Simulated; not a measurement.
# Ge8Ta5, PBE: a self-consistent calculation at fixed positions

Program: an electronic-structure code (development build), plane waves with its own PAW datasets. The system is an isolated atom, molecule or cluster in a periodic box.

## Input

Lengths are in Å, energies in eV and positions fractional. Keys for the starting density, mixing and convergence are left out.

```yaml
crystal:
  lattice:
    - [17.011329, 0.0, 0.0]
    - [0.0, 17.011329, 0.0]
    - [0.0, 0.0, 17.011329]
  atoms:
    - { symbol: Ge, position: [0.5, 0.5, 0.5] }
    - { symbol: Ta, position: [0.358945593, 0.418399399, 0.5] }
    - { symbol: Ta, position: [0.5, 0.662712575, 0.5] }
    - { symbol: Ta, position: [0.429472796, 0.540555987, 0.354907163] }
    - { symbol: Ge, position: [0.5, 0.336798799, 0.5] }
    - { symbol: Ge, position: [0.570668258, 0.4591997, 0.354907163] }
    - { symbol: Ge, position: [0.358945593, 0.581111974, 0.5] }
    - { symbol: Ge, position: [0.570386149, 0.621912275, 0.354907163] }
    - { symbol: Ge, position: [0.641054407, 0.581111974, 0.5] }
    - { symbol: Ta, position: [0.641054407, 0.418399399, 0.5] }
    - { symbol: Ta, position: [0.570527204, 0.540555987, 0.645092837] }
    - { symbol: Ge, position: [0.429331742, 0.4591997, 0.645092837] }
    - { symbol: Ge, position: [0.429613851, 0.621912275, 0.645092837] }
kpoints:
  mp_grid: { grid: [1, 1, 1], shift: [0.0, 0.0, 0.0] }
magnetization:
  spin_polarized: false
scf:
  occupations: { method: fermi_dirac }
  lower_state_search: "off"
hamiltonian:
  pseudopotentials: { kind: paw }
  xc: pbe
total_charge: 1
basis:
  ecutwfc: 420
```

## Result

- Free energy: -83994.5239 eV per cell, -6461.1172 eV per atom (its zero depends on the PAW datasets)
- Energy extrapolated to zero smearing: -83994.2148 eV per cell
- Valence electrons: 176
- k-points at the start of the run: 1
- Spin: not polarised

Electrons near each atom are the smooth valence density's integral over a sphere (radii in Å: Ge 1.40, Ta 1.40). The spheres may overlap, only waves up to 11 Å⁻¹ are summed, and the values aren't ionic charges.

| Atom | Electrons |
|---|---|
| Ge 1 | 13.06 |
| Ta 2 | 10.89 |
| Ta 3 | 10.92 |
| Ta 4 | 10.84 |
| Ge 5 | 12.64 |
| Ge 6 | 12.67 |
| Ge 7 | 12.80 |
| Ge 8 | 12.69 |
| Ge 9 | 12.80 |
| Ta 10 | 10.89 |
| Ta 11 | 10.84 |
| Ge 12 | 12.67 |
| Ge 13 | 12.69 |

Long-wave Fourier components of the smooth valence density, as its integral over the cell times exp(-iG·r), in electrons:

| h k l | d, Å | Re | Im |
|---|---|---|---|
| 0 0 1 | 17.011 | -142 | 0.00 |
| 0 1 0 | 17.011 | -144 | 18.6 |
| 1 0 0 | 17.011 | -146 | 0.00 |
| 0 1 1 | 12.029 | 115 | -11.3 |
| 0 1 -1 | 12.029 | 115 | -11.3 |
| 1 0 1 | 12.029 | 126 | 0.00 |
| 1 0 -1 | 12.029 | 106 | 0.00 |
| 1 1 0 | 12.029 | 118 | -15.9 |
| 1 -1 0 | 12.029 | 118 | 15.9 |
| 1 1 1 | 9.822 | -100 | 11.4 |
| 1 1 -1 | 9.822 | -85.0 | 7.41 |
| 1 -1 1 | 9.822 | -100 | -11.4 |
| 1 -1 -1 | 9.822 | -85.0 | -7.41 |
| 0 0 2 | 8.506 | 69.0 | 0.00 |

This state isn't known to be the ground state.
